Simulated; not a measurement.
# Mg6Sb4, r2SCAN: a self-consistent calculation at fixed positions

Program: an electronic-structure code (development build), plane waves with its own PAW datasets. The cell is strained, with displaced atoms. It was generated, and needn't be a real material.

## Input

Lengths are in Å, energies in eV and positions fractional. Keys for the starting density, mixing and convergence are left out.

```yaml
crystal:
  lattice:
    - [6.651449, 3.693675, 0.021648]
    - [-2.384866, 3.984168, 0.025915]
    - [2.129919, 3.884279, 7.389608]
  atoms:
    - { symbol: Mg, position: [0.958342, 0.979272, 0.02229] }
    - { symbol: Mg, position: [0.503068, 0.472494, 0.008072] }
    - { symbol: Sb, position: [0.069052, 0.425175, 0.20774] }
    - { symbol: Sb, position: [0.542829, 0.848088, 0.254831] }
    - { symbol: Sb, position: [0.446691, 0.080527, 0.75698] }
    - { symbol: Sb, position: [0.969398, 0.611831, 0.761074] }
    - { symbol: Mg, position: [0.322948, 0.706175, 0.652236] }
    - { symbol: Mg, position: [0.854145, 0.134743, 0.616351] }
    - { symbol: Mg, position: [0.141361, 0.847473, 0.35363] }
    - { symbol: Mg, position: [0.652786, 0.30385, 0.371674] }
kpoints:
  mp_grid: { grid: [3, 4, 3], shift: [0.5, 0.0, 0.5] }
magnetization:
  spin_polarized: false
scf:
  occupations: { method: fermi_dirac }
  lower_state_search: "off"
hamiltonian:
  pseudopotentials: { kind: paw }
  xc: r2scan
basis:
  ecutwfc: 500
```

## Result

- Free energy: -37558.5696 eV per cell, -3755.8570 eV per atom (its zero depends on the PAW datasets)
- Energy extrapolated to zero smearing: -37558.5683 eV per cell
- Valence electrons: 120
- k-points at the start of the run: 19
- Spin: not polarised

Electrons near each atom are the smooth valence density's integral over a sphere (radii in Å: Mg 1.40, Sb 1.40). The spheres may overlap, only waves up to 11 Å⁻¹ are summed, and the values aren't ionic charges.

| Atom | Electrons |
|---|---|
| Mg 1 | 8.69 |
| Mg 2 | 8.62 |
| Sb 3 | 13.31 |
| Sb 4 | 13.34 |
| Sb 5 | 13.34 |
| Sb 6 | 13.36 |
| Mg 7 | 9.19 |
| Mg 8 | 8.88 |
| Mg 9 | 8.91 |
| Mg 10 | 8.95 |

Long-wave Fourier components of the smooth valence density, as its integral over the cell times exp(-iG·r), in electrons:

| h k l | d, Å | Re | Im |
|---|---|---|---|
| 0 0 1 | 7.365 | -1.18 | -1.53 |
| 1 0 1 | 6.773 | 3.84 | -0.15 |
| 1 0 0 | 6.741 | 1.39 | -1.94 |
| 0 1 1 | 4.441 | -6.82 | 3.49 |
| 0 1 0 | 4.412 | 2.93 | 6.49 |
| 1 0 2 | 4.136 | -1.27 | 1.52 |
| 1 0 -1 | 4.114 | -0.22 | -0.83 |
| 1 -1 0 | 4.020 | -23.5 | 0.79 |
| 1 1 1 | 3.905 | -20.3 | 0.51 |
| 2 0 1 | 3.802 | -20.8 | 1.77 |
| 0 0 2 | 3.683 | -29.5 | -5.03 |
| 1 -1 -1 | 3.538 | 7.47 | 6.49 |
| 1 -1 1 | 3.519 | 34.5 | -5.06 |
| 1 1 2 | 3.468 | 41.8 | 4.20 |

This state isn't known to be the ground state.
